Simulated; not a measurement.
# Cu2Te2, a composed functional: a self-consistent calculation at fixed positions

Program: an electronic-structure code (development build), plane waves with its own PAW datasets. The cell is a known structure type with other elements put in, at an estimated volume. It was generated, and needn't be a real material.

## Input

Lengths are in Å, energies in eV and positions fractional. Keys for the starting density, mixing and convergence are left out.

```yaml
crystal:
  lattice:
    - [2.07563, 3.595092, 0.0]
    - [-2.07563, 3.595092, 0.0]
    - [0.0, 0.0, 5.670752]
  atoms:
    - { symbol: Cu, position: [0.0, 0.0, 0.0], spin: 1.0 }
    - { symbol: Cu, position: [0.0, 0.0, 0.5], spin: 1.0 }
    - { symbol: Te, position: [0.33333, 0.33334, 0.25] }
    - { symbol: Te, position: [0.66666, 0.66667, 0.75] }
kpoints:
  mp_grid: { grid: [5, 5, 3], shift: [0, 0, 0] }
magnetization:
  spin_polarized: true
scf:
  occupations: { method: cold, width: 0.1352 }
hamiltonian:
  pseudopotentials: { kind: paw }
  xc: { exchange: pbesol, correlation: pbesol, exx: { coeff: 0.275 } }
basis:
  ecutwfc: 420
```

## Result

- Free energy: -27057.8061 eV per cell, -6764.4515 eV per atom (its zero depends on the PAW datasets)
- Energy extrapolated to zero smearing: -27057.8055 eV per cell
- Valence electrons: 70
- k-points at the start of the run: 10
- Spin: collinear
- Total spin moment of the cell: about 0.1 μB

Electrons near each atom are the smooth valence density's integral over a sphere (radii in Å: Cu 1.40, Te 1.40). The spheres may overlap, only waves up to 11 Å⁻¹ are summed, and the values aren't ionic charges. The spin moments are the program's own, from other spheres that don't overlap.

| Atom | Electrons | Spin moment, μB |
|---|---|---|
| Cu 1 | 18.47 | 0.02 |
| Cu 2 | 18.47 | 0.02 |
| Te 3 | 14.06 | 0.01 |
| Te 4 | 14.06 | 0.01 |

Long-wave Fourier components of the smooth valence density, as the integral over the cell of the density times exp(-iG·r), in electrons:

| h k l | d, Å | Re | Im |
|---|---|---|---|
| 0 1 0 | 3.595 | 20.6 | 0.00 |
| 1 0 0 | 3.595 | 20.6 | 0.00 |
| 1 1 0 | 3.595 | 20.6 | 0.00 |
| 0 1 1 | 3.036 | -16.3 | 0.00 |
| 0 1 -1 | 3.036 | 16.3 | 0.00 |
| 1 0 1 | 3.036 | -16.3 | 0.00 |
| 1 0 -1 | 3.036 | 16.3 | 0.00 |
| 1 1 1 | 3.036 | 16.3 | 0.00 |
| 1 1 -1 | 3.036 | -16.3 | 0.00 |
| 0 0 2 | 2.835 | 10.7 | 0.00 |
| 0 1 2 | 2.226 | 31.6 | 0.00 |
| 0 1 -2 | 2.226 | 31.6 | 0.00 |
| 1 0 2 | 2.226 | 31.6 | 0.00 |
| 1 0 -2 | 2.226 | 31.6 | 0.00 |

This state isn't known to be the ground state.
